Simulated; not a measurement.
# Mg2Pb2Li4, PBE with spin-orbit coupling: a self-consistent calculation at fixed positions

Program: an electronic-structure code (development build), plane waves with its own PAW datasets. The cell is strained, with displaced atoms. It was generated, and needn't be a real material.

## Input

Lengths are in Å, energies in eV and positions fractional. Keys for the starting density, mixing and convergence are left out.

```yaml
crystal:
  lattice:
    - [-3.387521, 0.005973, 3.396889]
    - [3.377541, -0.00662, 3.386909]
    - [-0.012593, 6.77613, -0.000646]
  atoms:
    - { symbol: Mg, position: [0.980858, 0.9749, 0.997236] }
    - { symbol: Mg, position: [0.475231, 0.477501, 0.471657] }
    - { symbol: Pb, position: [0.964159, 0.988972, 0.479753] }
    - { symbol: Pb, position: [0.461043, 0.51772, 0.031039] }
    - { symbol: Li, position: [0.923542, 0.553841, 0.230454] }
    - { symbol: Li, position: [0.508993, 0.878847, 0.714872] }
    - { symbol: Li, position: [0.034173, 0.582395, 0.697127] }
    - { symbol: Li, position: [0.531123, 0.999205, 0.246955] }
kpoints:
  mp_grid: { grid: [4, 4, 3], shift: [0.0, 0.5, 0.0] }
magnetization:
  noncollinear: true
  spin_orbit: true
scf:
  occupations: { method: fermi_dirac, width: 0.0542 }
hamiltonian:
  pseudopotentials: { kind: paw_fr }
  xc: pbe
basis:
  ecutwfc: 420
```

## Result

- Free energy: -28557.5397 eV per cell, -3569.6925 eV per atom (its zero depends on the PAW datasets)
- Energy extrapolated to zero smearing: -28557.5306 eV per cell
- Valence electrons: 60
- k-points at the start of the run: 24
- Spin: spinor wavefunctions, with every site's spin moment under 0.01 μB

Electrons near each atom are the smooth valence density's integral over a sphere (radii in Å: Mg 1.40, Pb 1.40, Li 1.40). The spheres may overlap, only waves up to 11 Å⁻¹ are summed, and the values aren't ionic charges.

| Atom | Electrons |
|---|---|
| Mg 1 | 8.84 |
| Mg 2 | 8.91 |
| Pb 3 | 12.22 |
| Pb 4 | 12.19 |
| Li 5 | 2.92 |
| Li 6 | 2.77 |
| Li 7 | 2.85 |
| Li 8 | 2.89 |

Long-wave Fourier components of the smooth valence density, as the integral over the cell of the density times exp(-iG·r), in electrons:

| h k l | d, Å | Re | Im |
|---|---|---|---|
| 0 0 1 | 6.776 | -1.05 | -5.57 |
| 1 0 0 | 4.797 | -0.19 | 0.70 |
| 0 1 0 | 4.783 | -0.21 | 5.71 |
| 1 0 1 | 3.920 | -1.53 | 0.26 |
| 0 1 -1 | 3.913 | -1.52 | 0.38 |
| 1 0 -1 | 3.911 | -4.20 | -4.19 |
| 0 1 1 | 3.903 | -4.83 | 3.86 |
| 1 1 0 | 3.392 | 23.9 | 7.97 |
| 0 0 2 | 3.388 | 23.2 | -0.88 |
| 1 -1 0 | 3.382 | 24.6 | 3.87 |
| 1 1 -1 | 3.033 | -0.10 | 1.03 |
| 1 1 1 | 3.033 | 1.68 | -3.90 |
| 1 -1 1 | 3.031 | -0.78 | -2.53 |
| 1 -1 -1 | 3.022 | 1.40 | 4.03 |

This state isn't known to be the ground state.
